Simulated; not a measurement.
# KRh2P2, a composed functional: a self-consistent calculation at fixed positions

Program: an electronic-structure code (development build), plane waves with its own PAW datasets. The cell is strained, with displaced atoms. It was generated, and needn't be a real material.

## Input

Lengths are in Å, energies in eV and positions fractional. Keys for the starting density, mixing and convergence are left out.

```yaml
crystal:
  lattice:
    - [0.015774, 3.899687, 0.013876]
    - [4.069698, 0.015774, 0.097656]
    - [1.879482, 1.934533, -6.48007]
  atoms:
    - { symbol: K, position: [0.010249, 0.00206, 0.991323] }
    - { symbol: Rh, position: [0.751689, 0.252022, 0.498779] }
    - { symbol: Rh, position: [0.244648, 0.753491, 0.493645] }
    - { symbol: P, position: [0.35456, 0.365681, 0.279779] }
    - { symbol: P, position: [0.658722, 0.651866, 0.718591] }
kpoints:
  mp_grid: { grid: [5, 5, 3], shift: [0.0, 0.0, 0.5] }
magnetization:
  spin_polarized: false
scf:
  occupations: { method: gaussian, width: 0.0837 }
  lower_state_search: "off"
hamiltonian:
  pseudopotentials: { kind: paw }
  xc: { exchange: { pbe: 0.5, rpw86: 0.5 }, correlation: pbe }
basis:
  ecutwfc: 420
```

## Result

- Free energy: -15923.9615 eV per cell, -3184.7923 eV per atom (its zero depends on the PAW datasets)
- Energy extrapolated to zero smearing: -15923.9562 eV per cell
- Valence electrons: 53
- k-points at the start of the run: 38
- Spin: not polarised

Electrons near each atom are the smooth valence density's integral over a sphere (radii in Å: K 1.40, Rh 1.40, P 1.39). The spheres may overlap, only waves up to 11 Å⁻¹ are summed, and the values aren't ionic charges.

| Atom | Electrons |
|---|---|
| K 1 | 7.86 |
| Rh 2 | 16.33 |
| Rh 3 | 16.34 |
| P 4 | 4.64 |
| P 5 | 4.60 |

Long-wave Fourier components of the smooth valence density, as its integral over the cell times exp(-iG·r), in electrons:

| h k l | d, Å | Re | Im |
|---|---|---|---|
| 0 0 1 | 6.530 | -24.4 | -0.32 |
| 0 1 0 | 3.937 | 2.84 | 0.11 |
| 0 1 1 | 3.829 | 2.87 | 0.43 |
| 1 0 0 | 3.744 | 3.53 | -0.26 |
| 1 0 1 | 3.729 | 1.43 | 0.03 |
| 0 0 2 | 3.265 | 24.2 | 1.63 |
| 0 1 -1 | 3.047 | 7.82 | -0.51 |
| 1 0 -1 | 2.914 | 7.63 | -0.71 |
| 0 1 2 | 2.901 | 7.02 | 0.33 |
| 1 0 2 | 2.895 | 8.62 | 0.20 |
| 1 1 1 | 2.825 | -12.4 | -0.77 |
| 1 -1 0 | 2.804 | -12.4 | -0.78 |
| 1 1 0 | 2.631 | 22.6 | -0.37 |
| 1 -1 1 | 2.604 | 22.7 | 0.99 |

This state isn't known to be the ground state.
